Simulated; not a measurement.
# Ir2LiO6Cu3, BLYP: a self-consistent calculation at fixed positions

Program: an electronic-structure code (development build), plane waves with its own PAW datasets. The cell is a known structure type with other elements put in, then strained and with its atoms displaced. It was generated, and needn't be a real material.

## Input

Lengths are in Å, energies in eV and positions fractional. Keys for the starting density, mixing and convergence are left out.

```yaml
crystal:
  lattice:
    - [2.72969, 4.3834, 0.006731]
    - [2.319949, -4.146661, 0.030886]
    - [1.674401, 0.097081, -5.892618]
  atoms:
    - { symbol: Ir, position: [0.331764, 0.681006, 0.998349] }
    - { symbol: Ir, position: [0.624603, 0.325681, 0.012408] }
    - { symbol: Li, position: [0.022368, 0.985827, 0.986571] }
    - { symbol: O, position: [0.394313, 0.341921, 0.835004] }
    - { symbol: O, position: [0.597862, 0.566491, 0.201356] }
    - { symbol: O, position: [0.726, 0.068657, 0.858406] }
    - { symbol: O, position: [0.921771, 0.278151, 0.158752] }
    - { symbol: O, position: [0.275644, 0.958239, 0.165915] }
    - { symbol: O, position: [0.082497, 0.717133, 0.844037] }
    - { symbol: Cu, position: [0.7815, 0.124569, 0.517293] }
    - { symbol: Cu, position: [0.146895, 0.814769, 0.521602] }
    - { symbol: Cu, position: [0.536129, 0.511895, 0.512992] }
kpoints:
  mp_grid: { grid: [4, 5, 3], shift: [0.5, 0.5, 0.5] }
magnetization:
  spin_polarized: false
scf:
  occupations: { method: fermi_dirac, width: 0.0121 }
  lower_state_search: "off"
hamiltonian:
  pseudopotentials: { kind: paw }
  xc: blyp
basis:
  ecutwfc: 420
```

## Result

- Free energy: -47434.3540 eV per cell, -3952.8628 eV per atom (its zero depends on the PAW datasets)
- Energy extrapolated to zero smearing: -47434.3527 eV per cell
- Valence electrons: 130
- k-points at the start of the run: 30
- Spin: not polarised

Electrons near each atom are the smooth valence density's integral over a sphere (radii in Å: Ir 1.40, Li 1.40, O 0.95, Cu 1.40). The spheres may overlap, only waves up to 11 Å⁻¹ are summed, and the values aren't ionic charges.

| Atom | Electrons |
|---|---|
| Ir 1 | 17.10 |
| Ir 2 | 18.00 |
| Li 3 | 4.95 |
| O 4 | 5.95 |
| O 5 | 5.90 |
| O 6 | 5.89 |
| O 7 | 5.74 |
| O 8 | 5.96 |
| O 9 | 5.91 |
| Cu 10 | 18.39 |
| Cu 11 | 18.48 |
| Cu 12 | 18.87 |

Long-wave Fourier components of the smooth valence density, as its integral over the cell times exp(-iG·r), in electrons:

| h k l | d, Å | Re | Im |
|---|---|---|---|
| 0 0 1 | 5.905 | -3.94 | 3.86 |
| 1 0 0 | 4.387 | -16.7 | 3.98 |
| 1 -1 0 | 4.251 | -11.5 | -8.15 |
| 0 1 0 | 4.061 | -6.56 | 2.07 |
| 1 0 1 | 4.020 | -6.86 | -7.53 |
| 0 1 1 | 3.750 | -9.98 | -3.53 |
| 1 -1 1 | 3.461 | -9.73 | -1.20 |
| 1 -1 -1 | 3.439 | -8.67 | 1.62 |
| 1 0 -1 | 3.172 | -8.73 | -9.80 |
| 0 1 -1 | 3.049 | -5.41 | -7.96 |
| 0 0 2 | 2.952 | 51.0 | -8.46 |
| 1 0 2 | 2.782 | -8.32 | 3.99 |
| 0 1 2 | 2.683 | -3.32 | 4.19 |
| 2 -1 0 | 2.549 | -40.9 | 3.63 |

This state isn't known to be the ground state.
